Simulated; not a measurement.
# Ge2Au2Y2, PBE: a self-consistent calculation at fixed positions

Program: an electronic-structure code (development build), plane waves with its own PAW datasets. The cell is strained, with displaced atoms. It was generated, and needn't be a real material.

## Input

Lengths are in Å, energies in eV and positions fractional. Keys for the starting density, mixing and convergence are left out.

```yaml
crystal:
  lattice:
    - [2.139379, 3.940963, -0.1189]
    - [-2.09041, 3.912691, -0.185037]
    - [0.109608, -0.290817, 7.393116]
  atoms:
    - { symbol: Ge, position: [0.305366, 0.333429, 0.821586] }
    - { symbol: Ge, position: [0.662181, 0.668966, 0.326784] }
    - { symbol: Au, position: [0.363975, 0.332723, 0.257076] }
    - { symbol: Au, position: [0.676049, 0.671684, 0.746821] }
    - { symbol: "Y", position: [9.0e-05, 0.014284, 0.045643] }
    - { symbol: "Y", position: [0.999516, 0.016306, 0.546226] }
kpoints:
  mp_grid: { grid: [5, 5, 3], shift: [0.0, 0.0, 0.0] }
magnetization:
  spin_polarized: false
scf:
  occupations: { method: fermi_dirac }
  lower_state_search: "off"
hamiltonian:
  pseudopotentials: { kind: paw }
  xc: pbe
basis:
  ecutwfc: 420
```

## Result

- Free energy: -42590.4449 eV per cell, -7098.4075 eV per atom (its zero depends on the PAW datasets)
- Energy extrapolated to zero smearing: -42590.4241 eV per cell
- Valence electrons: 88
- k-points at the start of the run: 38
- Spin: not polarised

Electrons near each atom are the smooth valence density's integral over a sphere (radii in Å: Ge 1.40, Au 1.40, Y 1.40). The spheres may overlap, only waves up to 11 Å⁻¹ are summed, and the values aren't ionic charges.

| Atom | Electrons |
|---|---|
| Ge 1 | 13.21 |
| Ge 2 | 13.15 |
| Au 3 | 18.09 |
| Au 4 | 18.11 |
| Y 5 | 8.90 |
| Y 6 | 8.94 |

Long-wave Fourier components of the smooth valence density, as the integral over the cell of the density times exp(-iG·r), in electrons:

| h k l | d, Å | Re | Im |
|---|---|---|---|
| 0 0 1 | 7.374 | -1.49 | 0.24 |
| 1 1 0 | 3.917 | -11.8 | -0.67 |
| 1 0 0 | 3.744 | -11.6 | 0.99 |
| 0 1 0 | 3.698 | -11.1 | -0.99 |
| 0 0 2 | 3.687 | -29.2 | 10.9 |
| 1 1 -1 | 3.578 | -8.30 | 12.5 |
| 0 1 -1 | 3.394 | 6.98 | -7.91 |
| 1 1 1 | 3.353 | 7.34 | 2.72 |
| 1 0 -1 | 3.351 | 6.07 | -12.4 |
| 1 0 1 | 3.325 | -3.11 | -3.83 |
| 0 1 1 | 3.224 | -5.59 | -7.47 |
| 1 1 -2 | 2.796 | 24.8 | 11.8 |
| 0 1 -2 | 2.699 | 22.8 | 12.0 |
| 1 0 -2 | 2.640 | 21.9 | 11.0 |

This state isn't known to be the ground state.
